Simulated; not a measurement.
# Ge2Mo2Tm2H2, PBE: a self-consistent calculation at fixed positions

Program: an electronic-structure code (development build), plane waves with its own PAW datasets. The cell is a known structure type with other elements put in, at an estimated volume. It was generated, and needn't be a real material.

## Input

Lengths are in Å, energies in eV and positions fractional. Keys for the starting density, mixing and convergence are left out.

```yaml
crystal:
  lattice:
    - [4.07382531, 7.05607083, 0.0]
    - [-2.03691266, 3.52803541, 0.0]
    - [0.0, 0.0, 4.87751729]
  atoms:
    - { symbol: Ge, position: [0.16665, 0.3334, 0.4437] }
    - { symbol: Ge, position: [0.66665, 0.3334, 0.4437] }
    - { symbol: Mo, position: [0.0, 0.0, 0.0], spin: 2.0 }
    - { symbol: Mo, position: [0.5, 0.0, 0.0], spin: 2.0 }
    - { symbol: Tm, position: [0.33335, 0.6666, 0.5432], spin: 2.0 }
    - { symbol: Tm, position: [0.83335, 0.6666, 0.5432], spin: 2.0 }
    - { symbol: H, position: [0.33335, 0.6666, 0.873] }
    - { symbol: H, position: [0.83335, 0.6666, 0.873] }
kpoints:
  mp_grid: { grid: [3, 5, 4], shift: [0.0, 0.5, 0.0] }
magnetization:
  spin_polarized: true
scf:
  occupations: { method: fermi_dirac }
hamiltonian:
  pseudopotentials: { kind: paw }
  xc: pbe
basis:
  ecutwfc: 420
```

## Result

- Free energy: -44345.5842 eV per cell, -5543.1980 eV per atom (its zero depends on the PAW datasets)
- Energy extrapolated to zero smearing: -44345.3177 eV per cell
- Valence electrons: 104
- k-points at the start of the run: 31
- Spin: collinear
- Total spin moment of the cell: about 3.5 μB

Electrons near each atom are the smooth valence density's integral over a sphere (radii in Å: Ge 1.40, Mo 1.40, Tm 1.40, H 0.66). The spheres may overlap, only waves up to 11 Å⁻¹ are summed, and the values aren't ionic charges. The spin moments are the program's own, from other spheres that don't overlap.

| Atom | Electrons | Spin moment, μB |
|---|---|---|
| Ge 1 | 13.35 | -0.05 |
| Ge 2 | 13.35 | -0.05 |
| Mo 3 | 12.19 | 2.09 |
| Mo 4 | 12.19 | 2.09 |
| Tm 5 | 21.56 | -1.22 |
| Tm 6 | 21.56 | -1.22 |
| H 7 | 0.73 | -0.02 |
| H 8 | 0.73 | -0.02 |

Long-wave Fourier components of the smooth valence density, as its integral over the cell times exp(-iG·r), in electrons:

| h k l | d, Å | Re | Im |
|---|---|---|---|
| 0 0 1 | 4.878 | -37.0 | 3.40 |
| 2 0 0 | 3.528 | -10.7 | 12.8 |
| 0 1 0 | 3.528 | -10.7 | 12.7 |
| 2 1 0 | 3.528 | -10.7 | -12.8 |
| 2 0 1 | 2.859 | 24.0 | -10.8 |
| 2 0 -1 | 2.859 | 51.2 | -7.94 |
| 0 1 1 | 2.859 | 24.0 | -10.8 |
| 0 1 -1 | 2.859 | 51.2 | -7.94 |
| 2 1 1 | 2.859 | 51.2 | 7.94 |
| 2 1 -1 | 2.859 | 24.0 | 10.8 |
| 0 0 2 | 2.439 | 48.4 | -1.89 |
| 2 -1 0 | 2.037 | 48.4 | -0.01 |
| 4 1 0 | 2.037 | 48.4 | 0.00 |
| 2 2 0 | 2.037 | 48.4 | 0.00 |

This state isn't known to be the ground state. An open f shell has many self-consistent states, and a run often ends in a higher one.
